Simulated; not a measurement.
# Na3Br3, PBE with spin-orbit coupling: a self-consistent calculation at fixed positions

Program: an electronic-structure code (development build), plane waves with its own PAW datasets. The cell is a known structure type with other elements put in, at an estimated volume. It was generated, and needn't be a real material.

## Input

Lengths are in Å, energies in eV and positions fractional. Keys for the starting density, mixing and convergence are left out.

```yaml
crystal:
  lattice:
    - [2.118681, 3.66968, 0.0]
    - [-4.23738, 0.0, 0.0]
    - [0.0, 0.0, 11.644061]
  atoms:
    - { symbol: Na, position: [0.00143, 0.99976, 0.43596] }
    - { symbol: Na, position: [0.00024, 0.00167, 0.76929] }
    - { symbol: Na, position: [0.99833, 0.99858, 0.10263] }
    - { symbol: Br, position: [0.66982, 0.33569, 0.60215] }
    - { symbol: Br, position: [0.66431, 0.33413, 0.93549] }
    - { symbol: Br, position: [0.66587, 0.33018, 0.26882] }
kpoints:
  mp_grid: { grid: [5, 5, 2], shift: [0.0, 0.0, 0.5] }
magnetization:
  noncollinear: true
  spin_orbit: true
scf:
  occupations: { method: fermi_dirac }
hamiltonian:
  pseudopotentials: { kind: paw_fr }
  xc: pbe
basis:
  ecutwfc: 420
```

## Result

- Free energy: -12818.9883 eV per cell, -2136.4980 eV per atom (its zero depends on the PAW datasets)
- Energy extrapolated to zero smearing: -12818.9883 eV per cell
- Valence electrons: 48
- k-points at the start of the run: 9
- Spin: spinor wavefunctions, with every site's spin moment under 0.01 μB

Electrons near each atom are the smooth valence density's integral over a sphere (radii in Å: Na 1.40, Br 1.40). The spheres may overlap, only waves up to 11 Å⁻¹ are summed, and the values aren't ionic charges.

| Atom | Electrons |
|---|---|
| Na 1 | 8.16 |
| Na 2 | 8.16 |
| Na 3 | 8.16 |
| Br 4 | 6.09 |
| Br 5 | 6.09 |
| Br 6 | 6.09 |

Long-wave Fourier components of the smooth valence density, as the integral over the cell of the density times exp(-iG·r), in electrons:

| h k l | d, Å | Re | Im |
|---|---|---|---|
| 0 0 3 | 3.881 | -3.27 | -8.27 |
| 1 0 0 | 3.670 | 15.4 | 10.3 |
| 1 -1 0 | 3.670 | 15.4 | -10.3 |
| 0 1 0 | 3.670 | 15.4 | -10.3 |
| 1 0 1 | 3.500 | -0.08 | 0.10 |
| 1 0 -1 | 3.500 | -0.10 | 0.03 |
| 1 -1 1 | 3.500 | 0.03 | 0.10 |
| 1 -1 -1 | 3.500 | 0.13 | -0.02 |
| 0 1 1 | 3.500 | 0.07 | -0.08 |
| 0 1 -1 | 3.500 | -0.04 | 0.12 |
| 0 1 2 | 3.104 | 0.02 | 0.17 |
| 0 1 -2 | 3.104 | -0.16 | 0.09 |
| 1 0 2 | 3.104 | 0.16 | -0.09 |
| 1 0 -2 | 3.104 | -0.16 | 0.07 |

This state isn't known to be the ground state.
